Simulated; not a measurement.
# O8I2Pr2Bi4F, PBEsol: a self-consistent calculation at fixed positions

Program: an electronic-structure code (development build), plane waves with its own PAW datasets. The cell is a crystal's, with a point defect. It was generated, and needn't be a real material.

## Input

Lengths are in Å, energies in eV and positions fractional. Keys for the starting density, mixing and convergence are left out.

```yaml
crystal:
  lattice:
    - [7.912157, -0.066041, 0.053793]
    - [-0.03302, 3.79406, -0.048644]
    - [4.021263, -0.15091, 9.345216]
  atoms:
    - { symbol: O, position: [0.310509, 0.989785, 0.863437] }
    - { symbol: O, position: [0.843692, 0.996194, 0.852382] }
    - { symbol: O, position: [0.082659, 0.5108, 0.835802] }
    - { symbol: O, position: [0.564081, 0.505203, 0.848238] }
    - { symbol: O, position: [0.192651, 0.015907, 0.131171] }
    - { symbol: O, position: [0.677309, 0.996308, 0.149698] }
    - { symbol: O, position: [0.415595, 0.4889, 0.151487] }
    - { symbol: O, position: [0.924373, 0.523678, 0.159848] }
    - { symbol: I, position: [0.263611, 0.994222, 0.502534] }
    - { symbol: I, position: [0.750098, 0.00391, 0.501965] }
    - { symbol: Pr, position: [0.99642, 0.003985, 0.995092], spin: 2.0 }
    - { symbol: Pr, position: [0.517099, 0.979606, 0.987691], spin: 2.0 }
    - { symbol: Bi, position: [0.36986, 0.480555, 0.736211] }
    - { symbol: Bi, position: [0.890017, 0.519866, 0.731459] }
    - { symbol: Bi, position: [0.118643, 0.474406, 0.251312] }
    - { symbol: Bi, position: [0.615736, 0.510414, 0.261311] }
    - { symbol: F, position: [0.967946, 0.33174, 0.500582] }
kpoints:
  mp_grid: { grid: [3, 5, 2], shift: [0.5, 0.0, 0.5] }
magnetization:
  spin_polarized: true
scf:
  occupations: { method: fermi_dirac }
hamiltonian:
  pseudopotentials: { kind: paw }
  xc: pbesol
basis:
  ecutwfc: 420
```

## Result

- Free energy: -82809.0769 eV per cell, -4871.1222 eV per atom (its zero depends on the PAW datasets)
- Energy extrapolated to zero smearing: -82808.8149 eV per cell
- Valence electrons: 175
- k-points at the start of the run: 15
- Spin: collinear
- Total spin moment of the cell: about 3.3 μB

Electrons near each atom are the smooth valence density's integral over a sphere (radii in Å: O 0.95, I 1.40, Pr 1.40, Bi 1.40, F 0.96). The spheres may overlap, only waves up to 11 Å⁻¹ are summed, and the values aren't ionic charges. The spin moments are the program's own, from other spheres that don't overlap.

| Atom | Electrons | Spin moment, μB |
|---|---|---|
| O 1 | 5.70 | -0.02 |
| O 2 | 5.75 | -0.02 |
| O 3 | 5.76 | -0.02 |
| O 4 | 5.69 | -0.03 |
| O 5 | 5.72 | -0.02 |
| O 6 | 5.72 | -0.02 |
| O 7 | 5.69 | -0.03 |
| O 8 | 5.72 | -0.02 |
| I 9 | 15.14 | 0.00 |
| I 10 | 15.18 | -0.01 |
| Pr 11 | 10.60 | 1.59 |
| Pr 12 | 10.57 | 1.56 |
| Bi 13 | 12.86 | 0.00 |
| Bi 14 | 12.84 | 0.00 |
| Bi 15 | 12.98 | 0.00 |
| Bi 16 | 12.82 | 0.00 |
| F 17 | 6.78 | -0.01 |

Long-wave Fourier components of the smooth valence density, as its integral over the cell times exp(-iG·r), in electrons:

| h k l | d, Å | Re | Im |
|---|---|---|---|
| 0 0 1 | 9.315 | 8.28 | 1.77 |
| 1 0 1 | 7.317 | -3.32 | -0.47 |
| 1 0 0 | 7.247 | 6.65 | -0.28 |
| 1 0 2 | 4.917 | 2.59 | 0.83 |
| 1 0 -1 | 4.853 | -6.67 | -4.07 |
| 0 0 2 | 4.658 | -5.44 | -1.77 |
| 2 0 1 | 3.955 | -5.03 | -4.72 |
| 0 1 0 | 3.793 | -2.18 | -4.11 |
| 2 0 2 | 3.659 | -3.03 | 7.04 |
| 2 0 0 | 3.623 | -1.56 | 4.29 |
| 0 1 -1 | 3.544 | -0.42 | 4.85 |
| 0 1 1 | 3.482 | -3.57 | 7.03 |
| 1 -1 1 | 3.403 | 8.30 | -3.59 |
| 1 0 3 | 3.389 | -7.43 | -1.01 |

This state isn't known to be the ground state. An open f shell has many self-consistent states, and a run often ends in a higher one.
